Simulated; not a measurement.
# InK3F6, a composed functional: a self-consistent calculation at fixed positions

Program: an electronic-structure code (development build), plane waves with its own PAW datasets. The cell is a known structure type with other elements put in, at an estimated volume, with no exact symmetry. It was generated, and needn't be a real material.

## Input

Lengths are in Å, energies in eV and positions fractional. Keys for the starting density, mixing and convergence are left out.

```yaml
crystal:
  lattice:
    - [-0.00339784, 4.48242977, 4.4284504]
    - [4.5167248, -0.08517915, 4.51023171]
    - [4.37681936, 4.42430463, 0.05472629]
  atoms:
    - { symbol: In, position: [0.010293, 0.013766, 0.007909] }
    - { symbol: K, position: [0.514166, 0.474176, 0.507648] }
    - { symbol: K, position: [0.280543, 0.238527, 0.240178] }
    - { symbol: K, position: [0.743308, 0.762095, 0.743108] }
    - { symbol: F, position: [0.24674, 0.228194, 0.743519] }
    - { symbol: F, position: [0.728299, 0.775311, 0.241414] }
    - { symbol: F, position: [0.782984, 0.218052, 0.207281] }
    - { symbol: F, position: [0.229289, 0.769211, 0.760968] }
    - { symbol: F, position: [0.239006, 0.772597, 0.227409] }
    - { symbol: F, position: [0.771373, 0.199527, 0.785645] }
kpoints:
  mp_grid: { grid: [4, 4, 4], shift: [0.0, 0.5, 0.5] }
magnetization:
  spin_polarized: false
scf:
  occupations: { method: gaussian, width: 0.1886 }
  lower_state_search: "off"
hamiltonian:
  pseudopotentials: { kind: paw }
  xc: { exchange: r2scan, correlation: pbesol }
basis:
  ecutwfc: 500
```

## Result

- Free energy: -15137.0183 eV per cell, -1513.7018 eV per atom (its zero depends on the PAW datasets)
- Energy extrapolated to zero smearing: -15137.0183 eV per cell
- Valence electrons: 82
- k-points at the start of the run: 32
- Spin: not polarised

Electrons near each atom are the smooth valence density's integral over a sphere (radii in Å: In 1.40, K 1.40, F 0.96). The spheres may overlap, only waves up to 11 Å⁻¹ are summed, and the values aren't ionic charges.

| Atom | Electrons |
|---|---|
| In 1 | 12.04 |
| K 2 | 8.03 |
| K 3 | 7.79 |
| K 4 | 7.79 |
| F 5 | 6.79 |
| F 6 | 6.73 |
| F 7 | 6.86 |
| F 8 | 6.73 |
| F 9 | 6.77 |
| F 10 | 6.76 |

Long-wave Fourier components of the smooth valence density, as the integral over the cell of the density times exp(-iG·r), in electrons:

| h k l | d, Å | Re | Im |
|---|---|---|---|
| 0 1 0 | 5.270 | 11.3 | -1.60 |
| 1 0 0 | 5.142 | 4.21 | -0.08 |
| 1 1 1 | 5.139 | 7.26 | -1.69 |
| 0 0 1 | 5.054 | 7.86 | 0.01 |
| 1 0 1 | 4.494 | 16.4 | 1.64 |
| 0 1 1 | 4.445 | 16.6 | -1.81 |
| 1 1 0 | 4.440 | 15.8 | -0.07 |
| 1 -1 0 | 3.212 | 13.1 | 1.22 |
| 1 2 1 | 3.191 | 12.8 | -3.04 |
| 0 1 -1 | 3.167 | 13.3 | -1.11 |
| 2 1 1 | 3.150 | 12.1 | -4.71 |
| 1 1 2 | 3.111 | 12.8 | -1.75 |
| 1 0 -1 | 3.095 | 12.5 | -0.43 |
| 1 -1 1 | 2.740 | -0.42 | 2.41 |

This state isn't known to be the ground state.
